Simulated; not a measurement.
# ErH2, PBE: a self-consistent calculation at fixed positions

Program: an electronic-structure code (development build), plane waves with its own PAW datasets. The cell is a known structure type with other elements put in, at an estimated volume. It was generated, and needn't be a real material.

## Input

Lengths are in Å, energies in eV and positions fractional. Keys for the starting density, mixing and convergence are left out.

```yaml
crystal:
  lattice:
    - [0.0, 2.616478, 2.616478]
    - [2.616478, 0.0, 2.616478]
    - [2.616478, 2.616478, 0.0]
  atoms:
    - { symbol: Er, position: [0.0, 0.0, 0.0] }
    - { symbol: H, position: [0.25, 0.25, 0.25] }
    - { symbol: H, position: [0.75, 0.75, 0.75] }
kpoints:
  mp_grid: { grid: [6, 6, 6], shift: [0.0, 0.0, 0.0] }
magnetization:
  spin_polarized: false
scf:
  occupations: { method: fermi_dirac, width: 0.0372 }
  lower_state_search: "off"
hamiltonian:
  pseudopotentials: { kind: paw }
  xc: pbe
basis:
  ecutwfc: 420
```

## Result

- Free energy: -12119.3711 eV per cell, -4039.7904 eV per atom (its zero depends on the PAW datasets)
- Energy extrapolated to zero smearing: -12119.2998 eV per cell
- Valence electrons: 24
- k-points at the start of the run: 16
- Spin: not polarised

Electrons near each atom are the smooth valence density's integral over a sphere (radii in Å: Er 1.40, H 0.66). The spheres may overlap, only waves up to 11 Å⁻¹ are summed, and the values aren't ionic charges.

| Atom | Electrons |
|---|---|
| Er 1 | 20.02 |
| H 2 | 0.69 |
| H 3 | 0.69 |

Long-wave Fourier components of the smooth valence density, as its integral over the cell times exp(-iG·r), in electrons:

| h k l | d, Å | Re | Im |
|---|---|---|---|
| 0 1 0 | 3.021 | 14.6 | 0.00 |
| 1 0 0 | 3.021 | 14.6 | 0.00 |
| 1 1 1 | 3.021 | 14.6 | 0.00 |
| 0 0 1 | 3.021 | 14.6 | 0.00 |
| 0 1 1 | 2.616 | 11.8 | 0.00 |
| 1 0 1 | 2.616 | 11.8 | 0.00 |
| 1 1 0 | 2.616 | 11.8 | 0.00 |
| 1 -1 0 | 1.850 | 10.2 | 0.00 |
| 1 2 1 | 1.850 | 10.2 | 0.00 |
| 2 1 1 | 1.850 | 10.2 | 0.00 |
| 0 1 -1 | 1.850 | 10.2 | 0.00 |
| 1 0 -1 | 1.850 | 10.2 | 0.00 |
| 1 1 2 | 1.850 | 10.2 | 0.00 |
| 0 2 1 | 1.578 | 7.33 | 0.00 |

This state isn't known to be the ground state.
